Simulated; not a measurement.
# Pd3V, PBE: a self-consistent calculation at fixed positions

Program: an electronic-structure code (development build), plane waves with its own PAW datasets. The cell is strained, with displaced atoms. It was generated, and needn't be a real material.

## Input

Lengths are in Å, energies in eV and positions fractional. Keys for the starting density, mixing and convergence are left out.

```yaml
crystal:
  lattice:
    - [-0.002578, 3.728276, -0.001885]
    - [3.728618, -0.002578, 0.002628]
    - [1.860372, 1.864749, -3.75629]
  atoms:
    - { symbol: Pd, position: [0.457226, 0.521296, 0.971044] }
    - { symbol: Pd, position: [0.821492, 0.284285, 0.484536] }
    - { symbol: Pd, position: [0.175707, 0.735156, 0.547828] }
    - { symbol: V, position: [0.027722, 0.05001, 0.009157] }
kpoints:
  mp_grid: { grid: [5, 5, 5], shift: [0.5, 0.5, 0.5] }
magnetization:
  spin_polarized: false
scf:
  occupations: { method: fermi_dirac }
  lower_state_search: "off"
hamiltonian:
  pseudopotentials: { kind: paw }
  xc: pbe
basis:
  ecutwfc: 420
```

## Result

- Free energy: -23829.2493 eV per cell, -5957.3123 eV per atom (its zero depends on the PAW datasets)
- Energy extrapolated to zero smearing: -23829.1988 eV per cell
- Valence electrons: 67
- k-points at the start of the run: 63
- Spin: not polarised

Electrons near each atom are the smooth valence density's integral over a sphere (radii in Å: Pd 1.40, V 1.40). The spheres may overlap, only waves up to 11 Å⁻¹ are summed, and the values aren't ionic charges.

| Atom | Electrons |
|---|---|
| Pd 1 | 17.95 |
| Pd 2 | 17.96 |
| Pd 3 | 17.99 |
| V 4 | 12.64 |

Long-wave Fourier components of the smooth valence density, as the integral over the cell of the density times exp(-iG·r), in electrons:

| h k l | d, Å | Re | Im |
|---|---|---|---|
| 0 0 1 | 3.757 | -3.51 | 4.57 |
| 0 1 0 | 3.342 | -7.84 | -0.88 |
| 1 0 1 | 3.341 | -9.02 | -6.96 |
| 1 0 0 | 3.338 | 7.82 | -4.84 |
| 0 1 1 | 3.338 | -5.34 | -3.68 |
| 1 -1 0 | 2.638 | -2.78 | 3.74 |
| 1 1 1 | 2.635 | -2.51 | 2.24 |
| 1 -1 1 | 2.161 | 29.3 | 4.52 |
| 1 1 0 | 2.157 | 27.0 | -2.48 |
| 1 -1 -1 | 2.157 | 28.3 | 5.46 |
| 1 1 2 | 2.157 | 27.7 | -3.61 |
| 0 1 -1 | 2.080 | 3.70 | 1.12 |
| 1 0 2 | 2.080 | 0.28 | -6.52 |
| 1 0 -1 | 2.078 | -11.4 | -2.51 |

This state isn't known to be the ground state.
